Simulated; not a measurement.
# Al2Th, PBE: a self-consistent calculation at fixed positions

Program: an electronic-structure code (development build), plane waves with its own PAW datasets. The cell matches entry 2310353 of the Crystallography Open Database, at 0.976 times its volume per atom.

## Input

Lengths are in Å, energies in eV and positions fractional. Keys for the starting density, mixing and convergence are left out.

```yaml
crystal:
  lattice:
    - [4.352793, 0.0, 0.0]
    - [-2.176396, 3.769629, 0.0]
    - [0.0, 0.0, 4.128606]
  atoms:
    - { symbol: Al, position: [0.3333, 0.6667, 0.5] }
    - { symbol: Al, position: [0.6666, 0.3333, 0.5] }
    - { symbol: Th, position: [0.0, 0.0, 0.0] }
kpoints:
  mp_grid: { grid: [5, 5, 4], shift: [0.0, 0.0, 0.5] }
magnetization:
  spin_polarized: false
scf:
  occupations: { method: fermi_dirac }
  lower_state_search: "off"
hamiltonian:
  pseudopotentials: { kind: paw }
  xc: pbe
basis:
  ecutwfc: 420
```

## Result

- Free energy: -14310.0119 eV per cell, -4770.0040 eV per atom (its zero depends on the PAW datasets)
- Energy extrapolated to zero smearing: -14309.9932 eV per cell
- Valence electrons: 18
- k-points at the start of the run: 18
- Spin: not polarised

Electrons near each atom are the smooth valence density's integral over a sphere (radii in Å: Al 1.40, Th 1.40). The spheres may overlap, only waves up to 11 Å⁻¹ are summed, and the values aren't ionic charges.

| Atom | Electrons |
|---|---|
| Al 1 | 2.32 |
| Al 2 | 2.32 |
| Th 3 | 8.50 |

Long-wave Fourier components of the smooth valence density, as its integral over the cell times exp(-iG·r), in electrons:

| h k l | d, Å | Re | Im |
|---|---|---|---|
| 0 0 1 | 4.129 | 3.72 | 0.00 |
| 1 -1 0 | 3.770 | 4.46 | 0.00 |
| 1 0 0 | 3.770 | 4.46 | 0.00 |
| 0 1 0 | 3.770 | 4.46 | 0.00 |
| 1 0 1 | 2.784 | 3.48 | 0.00 |
| 1 0 -1 | 2.784 | 3.48 | 0.00 |
| 1 -1 1 | 2.784 | 3.48 | 0.00 |
| 1 -1 -1 | 2.784 | 3.48 | 0.00 |
| 0 1 1 | 2.784 | 3.48 | 0.00 |
| 0 1 -1 | 2.784 | 3.48 | 0.00 |
| 2 -1 0 | 2.176 | 1.37 | 0.00 |
| 1 1 0 | 2.176 | 1.37 | 0.00 |
| 1 -2 0 | 2.176 | 1.37 | 0.00 |
| 0 0 2 | 2.064 | 1.04 | 0.00 |

This state isn't known to be the ground state.
